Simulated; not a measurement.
# Cr8P8, r2SCAN: a self-consistent calculation at fixed positions

Program: an electronic-structure code (development build), plane waves with its own PAW datasets. The cell is a slab in vacuum. It was generated, and needn't be a real material.

## Input

Lengths are in Å, energies in eV and positions fractional. Keys for the starting density, mixing and convergence are left out.

```yaml
crystal:
  lattice:
    - [5.600947, 0.0, 0.0]
    - [-0.042247, -3.10557, 0.0]
    - [0.0, 0.0, 26.99603742]
  atoms:
    - { symbol: Cr, position: [0.164986, 0.235974, 0.3172328] }
    - { symbol: Cr, position: [0.109072, 0.097105, 0.52394945] }
    - { symbol: Cr, position: [0.844507, 0.738918, 0.31486103] }
    - { symbol: Cr, position: [0.795729, 0.569011, 0.52373957] }
    - { symbol: Cr, position: [0.633397, 0.644192, 0.42075696] }
    - { symbol: Cr, position: [0.588222, 0.455196, 0.62679381] }
    - { symbol: Cr, position: [0.325138, 0.15392, 0.42211154] }
    - { symbol: Cr, position: [0.262143, 0.996851, 0.62953521] }
    - { symbol: P, position: [0.615279, 0.187327, 0.35647628] }
    - { symbol: P, position: [0.588664, 0.030989, 0.56519508] }
    - { symbol: P, position: [0.34622, 0.587494, 0.48153693] }
    - { symbol: P, position: [0.299798, 0.418137, 0.68513898] }
    - { symbol: P, position: [0.119523, 0.706414, 0.37772552] }
    - { symbol: P, position: [0.071934, 0.503966, 0.58964131] }
    - { symbol: P, position: [0.823254, 0.087016, 0.46497177] }
    - { symbol: P, position: [0.792623, 0.929904, 0.66848571] }
kpoints:
  mp_grid: { grid: [3, 6, 1], shift: [0.0, 0.0, 0.0] }
magnetization:
  spin_polarized: false
scf:
  occupations: { method: fermi_dirac, width: 0.0635 }
  lower_state_search: "off"
hamiltonian:
  pseudopotentials: { kind: paw }
  xc: r2scan
efield:
  axis: 3
  dipole_correction: true
basis:
  ecutwfc: 500
```

## Result

- Free energy: -33128.1829 eV per cell, -2070.5114 eV per atom (its zero depends on the PAW datasets)
- Energy extrapolated to zero smearing: -33128.0990 eV per cell
- Valence electrons: 152
- k-points at the start of the run: 10
- Spin: not polarised

Electrons near each atom are the smooth valence density's integral over a sphere (radii in Å: Cr 1.40, P 1.39). The spheres may overlap, only waves up to 11 Å⁻¹ are summed, and the values aren't ionic charges.

| Atom | Electrons |
|---|---|
| Cr 1 | 13.60 |
| Cr 2 | 14.25 |
| Cr 3 | 13.73 |
| Cr 4 | 14.53 |
| Cr 5 | 14.45 |
| Cr 6 | 14.49 |
| Cr 7 | 14.48 |
| Cr 8 | 14.66 |
| P 9 | 5.04 |
| P 10 | 5.19 |
| P 11 | 5.21 |
| P 12 | 4.96 |
| P 13 | 5.19 |
| P 14 | 5.25 |
| P 15 | 5.39 |
| P 16 | 4.53 |

Long-wave Fourier components of the smooth valence density, as the integral over the cell of the density times exp(-iG·r), in electrons:

| h k l | d, Å | Re | Im |
|---|---|---|---|
| 0 0 1 | 26.996 | -112 | -9.94 |
| 0 0 2 | 13.498 | 29.2 | 4.82 |
| 0 0 3 | 8.999 | 25.7 | 8.64 |
| 0 0 4 | 6.749 | -23.1 | -10.4 |
| 1 0 0 | 5.600 | 0.51 | -3.40 |
| 1 0 1 | 5.484 | 5.62 | -10.0 |
| 1 0 -1 | 5.484 | -1.16 | 12.3 |
| 0 0 5 | 5.399 | -5.87 | -5.18 |
| 1 0 2 | 5.173 | -6.75 | 8.91 |
| 1 0 -2 | 5.173 | -1.21 | -1.32 |
| 1 0 3 | 4.755 | -6.32 | 7.00 |
| 1 0 -3 | 4.755 | -3.56 | -22.7 |
| 0 0 6 | 4.499 | 17.8 | 18.8 |
| 1 0 4 | 4.310 | 27.1 | -20.8 |

This state isn't known to be the ground state. Spin polarisation was switched off, and a magnetic state may lie much lower.
